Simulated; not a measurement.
# Rh2Sr2Bi4, PBE: a self-consistent calculation at fixed positions

Program: an electronic-structure code (development build), plane waves with its own PAW datasets. The cell is a known structure type with other elements put in, at an estimated volume. It was generated, and needn't be a real material.

## Input

Lengths are in Å, energies in eV and positions fractional. Keys for the starting density, mixing and convergence are left out.

```yaml
crystal:
  lattice:
    - [0.0, 4.533391, 0.0]
    - [4.533391, 0.0, 0.0]
    - [2.266695, 2.266695, -11.447306]
  atoms:
    - { symbol: Rh, position: [0.75, 0.25, 0.5] }
    - { symbol: Rh, position: [0.25, 0.75, 0.5] }
    - { symbol: Sr, position: [0.1143, 0.1143, 0.7714] }
    - { symbol: Sr, position: [0.8857, 0.8857, 0.2286] }
    - { symbol: Bi, position: [0.3265, 0.3265, 0.347] }
    - { symbol: Bi, position: [0.6735, 0.6735, 0.653] }
    - { symbol: Bi, position: [0.5, 0.0, 0.0] }
    - { symbol: Bi, position: [0.0, 0.5, 0.0] }
kpoints:
  mp_grid: { grid: [4, 4, 2], shift: [0.5, 0.5, 0.5] }
magnetization:
  spin_polarized: false
scf:
  occupations: { method: fermi_dirac }
  lower_state_search: "off"
hamiltonian:
  pseudopotentials: { kind: paw }
  xc: pbe
basis:
  ecutwfc: 420
```

## Result

- Free energy: -69483.6192 eV per cell, -8685.4524 eV per atom (its zero depends on the PAW datasets)
- Energy extrapolated to zero smearing: -69483.5236 eV per cell
- Valence electrons: 114
- k-points at the start of the run: 10
- Spin: not polarised

Electrons near each atom are the smooth valence density's integral over a sphere (radii in Å: Rh 1.40, Sr 1.40, Bi 1.40). The spheres may overlap, only waves up to 11 Å⁻¹ are summed, and the values aren't ionic charges.

| Atom | Electrons |
|---|---|
| Rh 1 | 15.97 |
| Rh 2 | 15.97 |
| Sr 3 | 8.03 |
| Sr 4 | 8.03 |
| Bi 5 | 12.89 |
| Bi 6 | 12.89 |
| Bi 7 | 12.90 |
| Bi 8 | 12.90 |

Long-wave Fourier components of the smooth valence density, as its integral over the cell times exp(-iG·r), in electrons:

| h k l | d, Å | Re | Im |
|---|---|---|---|
| 0 0 1 | 11.447 | -18.2 | 0.00 |
| 0 0 2 | 5.724 | 31.2 | 0.00 |
| 0 1 0 | 4.447 | -0.15 | 0.00 |
| 0 1 1 | 4.447 | -0.15 | 0.00 |
| 1 0 0 | 4.447 | -0.15 | 0.00 |
| 1 0 1 | 4.447 | -0.15 | 0.00 |
| 0 1 -1 | 3.898 | 13.2 | 0.00 |
| 1 0 -1 | 3.898 | 13.2 | 0.00 |
| 0 1 2 | 3.898 | 13.2 | 0.00 |
| 1 0 2 | 3.898 | 13.2 | 0.00 |
| 0 0 3 | 3.816 | 8.60 | 0.00 |
| 0 1 3 | 3.222 | -20.3 | 0.00 |
| 0 1 -2 | 3.222 | -20.3 | 0.00 |
| 1 0 3 | 3.222 | -20.3 | 0.00 |

This state isn't known to be the ground state.
